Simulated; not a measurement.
# Ge2BaAl2, r2SCAN: a self-consistent calculation at fixed positions

Program: an electronic-structure code (development build), plane waves with its own PAW datasets. The cell is a slab in vacuum. It was generated, and needn't be a real material.

## Input

Lengths are in Å, energies in eV and positions fractional. Keys for the starting density, mixing and convergence are left out.

```yaml
crystal:
  lattice:
    - [4.164646, 0.0, 0.0]
    - [0.119894, -4.235461, 0.0]
    - [0.0, 0.0, 22.07970035]
  atoms:
    - { symbol: Ge, position: [0.427233, 0.427643, 0.38496899] }
    - { symbol: Ge, position: [0.91783, 0.941022, 0.5269433] }
    - { symbol: Ba, position: [0.42256, 0.441324, 0.61503101] }
    - { symbol: Al, position: [0.427076, 0.938123, 0.45739652] }
    - { symbol: Al, position: [0.93187, 0.429496, 0.4534287] }
kpoints:
  mp_grid: { grid: [4, 4, 1], shift: [0.0, 0.5, 0.0] }
magnetization:
  spin_polarized: false
scf:
  occupations: { method: fermi_dirac, width: 0.0352 }
  lower_state_search: "off"
hamiltonian:
  pseudopotentials: { kind: paw }
  xc: r2scan
efield:
  axis: 3
  dipole_correction: true
basis:
  ecutwfc: 500
```

## Result

- Free energy: -15651.1258 eV per cell, -3130.2252 eV per atom (its zero depends on the PAW datasets)
- Energy extrapolated to zero smearing: -15651.1162 eV per cell
- Valence electrons: 44
- k-points at the start of the run: 8
- Spin: not polarised

Electrons near each atom are the smooth valence density's integral over a sphere (radii in Å: Ge 1.40, Ba 1.40, Al 1.40). The spheres may overlap, only waves up to 11 Å⁻¹ are summed, and the values aren't ionic charges.

| Atom | Electrons |
|---|---|
| Ge 1 | 12.90 |
| Ge 2 | 13.07 |
| Ba 3 | 7.32 |
| Al 4 | 2.09 |
| Al 5 | 2.07 |

Long-wave Fourier components of the smooth valence density, as the integral over the cell of the density times exp(-iG·r), in electrons:

| h k l | d, Å | Re | Im |
|---|---|---|---|
| 0 0 1 | 22.080 | -37.0 | -2.07 |
| 0 0 2 | 11.040 | 20.1 | 2.84 |
| 0 0 3 | 7.360 | -2.72 | -1.05 |
| 0 0 4 | 5.520 | -7.31 | -3.36 |
| 0 0 5 | 4.416 | 7.36 | 8.79 |
| 0 1 0 | 4.236 | -4.51 | -2.84 |
| 1 0 0 | 4.163 | -4.89 | -1.87 |
| 0 1 1 | 4.160 | -1.94 | 6.49 |
| 0 1 -1 | 4.160 | 3.61 | -4.18 |
| 1 0 1 | 4.091 | -1.34 | 5.44 |
| 1 0 -1 | 4.091 | 3.99 | -5.27 |
| 0 1 2 | 3.954 | 12.4 | -5.91 |
| 0 1 -2 | 3.954 | 3.48 | 11.7 |
| 1 0 2 | 3.895 | 11.6 | -4.57 |

This state isn't known to be the ground state.
